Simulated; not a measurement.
# LuCl2, r2SCAN: a self-consistent calculation at fixed positions

Program: an electronic-structure code (development build), plane waves with its own PAW datasets. The system is an isolated atom, molecule or cluster in a periodic box.

## Input

Lengths are in Å, energies in eV and positions fractional. Keys for the starting density, mixing and convergence are left out.

```yaml
crystal:
  lattice:
    - [14.603143, 0.0, 0.0]
    - [0.0, 10.238428, 0.0]
    - [0.0, 0.0, 11.057839]
  atoms:
    - { symbol: Lu, position: [0.488487598, 0.531598818, 0.574295408], spin: 1.0 }
    - { symbol: Cl, position: [0.33638063, 0.468401182, 0.425704592] }
    - { symbol: Cl, position: [0.66361937, 0.504558456, 0.426071318] }
kpoints:
  mp_grid: { grid: [1, 1, 1], shift: [0.0, 0.0, 0.0] }
magnetization:
  spin_polarized: true
scf:
  occupations: { method: fermi_dirac }
hamiltonian:
  pseudopotentials: { kind: paw }
  xc: r2scan
basis:
  ecutwfc: 500
```

## Result

- Free energy: -16912.0027 eV per cell, -5637.3342 eV per atom (its zero depends on the PAW datasets)
- Energy extrapolated to zero smearing: -16912.0024 eV per cell
- Valence electrons: 39
- k-points at the start of the run: 1
- Spin: collinear
- Total spin moment of the cell: about 1.0 μB

Electrons near each atom are the smooth valence density's integral over a sphere (radii in Å: Lu 1.40, Cl 1.28). The spheres may overlap, only waves up to 11 Å⁻¹ are summed, and the values aren't ionic charges. The spin moments are the program's own, from other spheres that don't overlap.

| Atom | Electrons | Spin moment, μB |
|---|---|---|
| Lu 1 | 22.45 | 0.24 |
| Cl 2 | 6.12 | 0.03 |
| Cl 3 | 6.10 | 0.04 |

Long-wave Fourier components of the smooth valence density, as its integral over the cell times exp(-iG·r), in electrons:

| h k l | d, Å | Re | Im |
|---|---|---|---|
| 1 0 0 | 14.603 | -31.1 | -1.67 |
| 0 0 1 | 11.058 | -33.4 | 4.21 |
| 0 1 0 | 10.238 | -36.5 | 3.41 |
| 1 0 1 | 8.816 | 27.5 | -5.64 |
| 1 0 -1 | 8.816 | 26.0 | 8.54 |
| 1 1 0 | 8.383 | 28.2 | -2.41 |
| 1 -1 0 | 8.383 | 30.2 | 5.36 |
| 0 1 1 | 7.513 | 28.9 | -7.10 |
| 0 1 -1 | 7.513 | 33.8 | 1.12 |
| 2 0 0 | 7.302 | 16.2 | 3.21 |
| 1 1 1 | 6.681 | -22.9 | 9.56 |
| 1 1 -1 | 6.681 | -25.8 | -5.35 |
| 1 -1 1 | 6.681 | -28.9 | 1.42 |
| 1 -1 -1 | 6.681 | -23.1 | -10.8 |

This state isn't known to be the ground state.
